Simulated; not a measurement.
# GaMn3N, LDA +U: a self-consistent calculation at fixed positions

Program: an electronic-structure code (development build), plane waves with its own PAW datasets. The cell is strained, with displaced atoms. It was generated, and needn't be a real material.

## Input

Lengths are in Å, energies in eV and positions fractional. Keys for the starting density, mixing and convergence are left out.

```yaml
crystal:
  lattice:
    - [4.144734, 0.038609, -0.006396]
    - [0.038609, 3.958278, -0.083684]
    - [-0.006396, -0.083684, 3.931352]
  atoms:
    - { symbol: Ga, position: [0.033028, 0.009762, 0.019544], spin: 0.0 }
    - { symbol: Mn, position: [0.979871, 0.512982, 0.501712], spin: 4.5 }
    - { symbol: Mn, position: [0.519487, 0.989765, 0.528597], spin: -4.5 }
    - { symbol: Mn, position: [0.479732, 0.506863, 0.011555], spin: 4.5 }
    - { symbol: "N", position: [0.502743, 0.463823, 0.515787], spin: 0.0 }
kpoints:
  mp_grid: { grid: [4, 5, 5], shift: [0.5, 0.5, 0.0] }
magnetization:
  spin_polarized: true
scf:
  occupations: { method: fermi_dirac }
hamiltonian:
  pseudopotentials: { kind: paw }
  xc: lda
  hubbard:
    projectors: atomic
    sites: [{ species: Mn, l: d, u_eff: 5.68 }]
    double_counting: amf
basis:
  ecutwfc: 420
```

## Result

- Free energy: -15609.8269 eV per cell, -3121.9654 eV per atom (its zero depends on the PAW datasets)
- Energy extrapolated to zero smearing: -15609.8024 eV per cell
- Valence electrons: 63
- k-points at the start of the run: 50
- Spin: collinear
- Total spin moment of the cell: about 0.1 μB

Electrons near each atom are the smooth valence density's integral over a sphere (radii in Å: Ga 1.40, Mn 1.40, N 1.02). The spheres may overlap, only waves up to 11 Å⁻¹ are summed, and the values aren't ionic charges. The spin moments are the program's own, from other spheres that don't overlap.

| Atom | Electrons | Spin moment, μB |
|---|---|---|
| Ga 1 | 12.03 | 0.03 |
| Mn 2 | 14.56 | 0.26 |
| Mn 3 | 14.83 | -0.76 |
| Mn 4 | 14.80 | 0.38 |
| N 5 | 5.10 | 0.16 |

Long-wave Fourier components of the smooth valence density, as the integral over the cell of the density times exp(-iG·r), in electrons:

| h k l | d, Å | Re | Im |
|---|---|---|---|
| 1 0 0 | 4.144 | -5.84 | -0.62 |
| 0 1 0 | 3.955 | -5.42 | 0.73 |
| 0 0 1 | 3.929 | -5.41 | 0.52 |
| 1 1 0 | 2.889 | 1.56 | -0.67 |
| 1 0 -1 | 2.855 | 2.18 | -3.32 |
| 0 1 -1 | 2.848 | 1.99 | -1.87 |
| 1 0 1 | 2.848 | 1.07 | -8.00 |
| 1 -1 0 | 2.834 | 1.98 | -0.58 |
| 0 1 1 | 2.730 | 1.80 | 0.21 |
| 1 1 -1 | 2.365 | 31.4 | 0.97 |
| 1 -1 1 | 2.330 | 30.2 | -1.71 |
| 1 1 1 | 2.292 | 29.8 | -4.81 |
| 1 -1 -1 | 2.268 | 30.0 | 4.03 |
| 2 0 0 | 2.072 | 31.4 | -0.91 |

This state isn't known to be the ground state.
